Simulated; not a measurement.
# CsYPb3, r2SCAN: a self-consistent calculation at fixed positions

Program: an electronic-structure code (development build), plane waves with its own PAW datasets. The cell is a known structure type with other elements put in, at an estimated volume. It was generated, and needn't be a real material.

## Input

Lengths are in Å, energies in eV and positions fractional. Keys for the starting density, mixing and convergence are left out.

```yaml
crystal:
  lattice:
    - [5.658532, 0.0, 0.0]
    - [0.0, 5.658532, 0.0]
    - [0.0, 0.0, 5.689924]
  atoms:
    - { symbol: Cs, position: [0.0, 0.0, 0.0] }
    - { symbol: "Y", position: [0.5, 0.5, 0.512] }
    - { symbol: Pb, position: [0.5, 0.5, 0.974] }
    - { symbol: Pb, position: [0.0, 0.5, 0.5] }
    - { symbol: Pb, position: [0.5, 0.0, 0.5] }
kpoints:
  mp_grid: { grid: [3, 3, 3], shift: [0.0, 0.0, 0.0] }
magnetization:
  spin_polarized: false
scf:
  occupations: { method: tetrahedron }
  lower_state_search: "off"
hamiltonian:
  pseudopotentials: { kind: paw }
  xc: r2scan
basis:
  ecutwfc: 500
```

## Result

- Free energy: -45307.6249 eV per cell, -9061.5250 eV per atom (its zero depends on the PAW datasets)
- Valence electrons: 62
- k-points at the start of the run: 6
- Spin: not polarised

Electrons near each atom are the smooth valence density's integral over a sphere (radii in Å: Cs 1.40, Y 1.40, Pb 1.40). The spheres may overlap, only waves up to 11 Å⁻¹ are summed, and the values aren't ionic charges.

| Atom | Electrons |
|---|---|
| Cs 1 | 6.69 |
| Y 2 | 9.30 |
| Pb 3 | 12.12 |
| Pb 4 | 12.10 |
| Pb 5 | 12.10 |

Long-wave Fourier components of the smooth valence density, as its integral over the cell times exp(-iG·r), in electrons:

| h k l | d, Å | Re | Im |
|---|---|---|---|
| 0 0 1 | 5.690 | -14.0 | 2.57 |
| 0 1 0 | 5.659 | -13.9 | 0.00 |
| 1 0 0 | 5.659 | -13.9 | 0.00 |
| 0 1 1 | 4.012 | 2.23 | -2.11 |
| 0 1 -1 | 4.012 | 2.23 | 2.11 |
| 1 0 1 | 4.012 | 2.23 | -2.11 |
| 1 0 -1 | 4.012 | 2.23 | 2.11 |
| 1 1 0 | 4.001 | 2.11 | 0.00 |
| 1 -1 0 | 4.001 | 2.11 | 0.00 |
| 1 1 1 | 3.273 | 22.0 | 1.76 |
| 1 1 -1 | 3.273 | 22.0 | -1.76 |
| 1 -1 1 | 3.273 | 22.0 | 1.76 |
| 1 -1 -1 | 3.273 | 22.0 | -1.76 |
| 0 0 2 | 2.845 | 28.2 | 1.56 |

This state isn't known to be the ground state.
